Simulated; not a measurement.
# Cd2Pr, PBE: a self-consistent calculation at fixed positions

Program: an electronic-structure code (development build), plane waves with its own PAW datasets. The cell is strained, with displaced atoms. It was generated, and needn't be a real material.

## Input

Lengths are in Å, energies in eV and positions fractional. Keys for the starting density, mixing and convergence are left out.

```yaml
crystal:
  lattice:
    - [5.065515, -0.004761, -0.000931]
    - [-2.536881, 4.378642, 0.004879]
    - [-0.000636, 0.003482, 3.468187]
  atoms:
    - { symbol: Cd, position: [0.320022, 0.663945, 0.432424] }
    - { symbol: Cd, position: [0.667795, 0.341334, 0.569499] }
    - { symbol: Pr, position: [0.984653, 0.99511, 0.971309] }
kpoints:
  mp_grid: { grid: [4, 4, 5], shift: [0.0, 0.5, 0.5] }
magnetization:
  spin_polarized: false
scf:
  occupations: { method: fermi_dirac }
  lower_state_search: "off"
hamiltonian:
  pseudopotentials: { kind: paw }
  xc: pbe
basis:
  ecutwfc: 420
```

## Result

- Free energy: -23443.7556 eV per cell, -7814.5852 eV per atom (its zero depends on the PAW datasets)
- Energy extrapolated to zero smearing: -23443.5099 eV per cell
- Valence electrons: 53
- k-points at the start of the run: 40
- Spin: not polarised

Electrons near each atom are the smooth valence density's integral over a sphere (radii in Å: Cd 1.40, Pr 1.40). The spheres may overlap, only waves up to 11 Å⁻¹ are summed, and the values aren't ionic charges.

| Atom | Electrons |
|---|---|
| Cd 1 | 18.79 |
| Cd 2 | 18.80 |
| Pr 3 | 10.43 |

Long-wave Fourier components of the smooth valence density, as its integral over the cell times exp(-iG·r), in electrons:

| h k l | d, Å | Re | Im |
|---|---|---|---|
| 1 -1 0 | 4.388 | -8.28 | -0.36 |
| 1 0 0 | 4.381 | -6.69 | 0.24 |
| 0 1 0 | 4.376 | -8.91 | 0.55 |
| 0 0 1 | 3.468 | -20.2 | 1.37 |
| 1 -1 -1 | 2.723 | 7.35 | -0.39 |
| 0 1 1 | 2.721 | 25.6 | 0.52 |
| 1 0 1 | 2.720 | 5.76 | 1.35 |
| 1 -1 1 | 2.719 | 25.2 | 2.16 |
| 1 0 -1 | 2.718 | 24.5 | 0.47 |
| 0 1 -1 | 2.716 | 7.85 | -0.75 |
| 2 -1 0 | 2.533 | 27.6 | 2.87 |
| 1 -2 0 | 2.530 | 27.7 | 1.83 |
| 1 1 0 | 2.526 | 27.6 | 1.05 |
| 2 -2 0 | 2.194 | -6.57 | -0.66 |

This state isn't known to be the ground state.
